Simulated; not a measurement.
# S8Tl6Sb2, r2SCAN: a self-consistent calculation at fixed positions

Program: an electronic-structure code (development build), plane waves with its own PAW datasets. The cell matches entry 8103549 of the Crystallography Open Database, at 0.980 times its volume per atom.

## Input

Lengths are in Å, energies in eV and positions fractional. Keys for the starting density, mixing and convergence are left out.

```yaml
crystal:
  lattice:
    - [6.24266058, 0.0, 0.0]
    - [-1.52172922, 6.13522921, 0.0]
    - [-1.71193916, -1.38258295, 11.35732155]
  atoms:
    - { symbol: S, position: [0.5217, 0.0595, 0.0585] }
    - { symbol: Tl, position: [0.0283, 0.9561, 0.4814] }
    - { symbol: Sb, position: [0.8218, 0.2758, 0.7325] }
    - { symbol: S, position: [0.992, 0.4545, 0.5863] }
    - { symbol: Tl, position: [0.5613, 0.5066, 0.9806] }
    - { symbol: Tl, position: [0.4843, 0.5097, 0.492] }
    - { symbol: S, position: [0.0815, 0.2003, 0.2567] }
    - { symbol: S, position: [0.8232, 0.9024, 0.7224] }
    - { symbol: Tl, position: [0.9792, 0.9892, 0.0042] }
    - { symbol: Sb, position: [0.7066, 0.2268, 0.2475] }
    - { symbol: S, position: [0.5549, 0.0473, 0.3924] }
    - { symbol: S, position: [0.0262, 0.436, 0.9171] }
    - { symbol: S, position: [0.7113, 0.5909, 0.2672] }
    - { symbol: Tl, position: [0.2305, 0.688, 0.2] }
    - { symbol: S, position: [0.4593, 0.296, 0.7159] }
    - { symbol: Tl, position: [0.3156, 0.804, 0.7755] }
kpoints:
  mp_grid: { grid: [3, 3, 2], shift: [0.5, 0.5, 0.5] }
magnetization:
  spin_polarized: false
scf:
  occupations: { method: fermi_dirac, width: 0.0313 }
  lower_state_search: "off"
hamiltonian:
  pseudopotentials: { kind: paw }
  xc: r2scan
basis:
  ecutwfc: 500
```

## Result

- Free energy: -89002.3890 eV per cell, -5562.6493 eV per atom (its zero depends on the PAW datasets)
- Energy extrapolated to zero smearing: -89002.3890 eV per cell
- Valence electrons: 156
- k-points at the start of the run: 9
- Spin: not polarised

Electrons near each atom are the smooth valence density's integral over a sphere (radii in Å: S 1.32, Tl 1.40, Sb 1.40). The spheres may overlap, only waves up to 11 Å⁻¹ are summed, and the values aren't ionic charges.

| Atom | Electrons |
|---|---|
| S 1 | 5.32 |
| Tl 2 | 11.14 |
| Sb 3 | 13.36 |
| S 4 | 5.30 |
| Tl 5 | 11.18 |
| Tl 6 | 11.16 |
| S 7 | 5.30 |
| S 8 | 5.29 |
| Tl 9 | 11.18 |
| Sb 10 | 13.37 |
| S 11 | 5.34 |
| S 12 | 5.34 |
| S 13 | 5.35 |
| Tl 14 | 11.16 |
| S 15 | 5.36 |
| Tl 16 | 11.16 |

Long-wave Fourier components of the smooth valence density, as the integral over the cell of the density times exp(-iG·r), in electrons:

| h k l | d, Å | Re | Im |
|---|---|---|---|
| 0 0 1 | 11.357 | 2.32 | -0.52 |
| 0 1 0 | 6.090 | -1.07 | -10.6 |
| 1 0 0 | 5.968 | 0.54 | 12.8 |
| 1 0 -1 | 5.705 | -0.78 | -5.12 |
| 0 0 2 | 5.679 | -10.6 | -1.31 |
| 0 1 -1 | 5.660 | 1.21 | 5.59 |
| 0 1 1 | 5.116 | 0.35 | 0.20 |
| 1 0 1 | 4.943 | 0.12 | 4.73 |
| 1 -1 0 | 4.942 | -8.46 | 0.60 |
| 1 -1 -1 | 4.609 | -1.22 | 2.19 |
| 1 0 -2 | 4.523 | 1.49 | -2.43 |
| 1 -1 1 | 4.459 | -7.76 | 0.23 |
| 0 1 -2 | 4.429 | 1.30 | 8.87 |
| 0 1 2 | 3.924 | -1.74 | 12.1 |

This state isn't known to be the ground state.
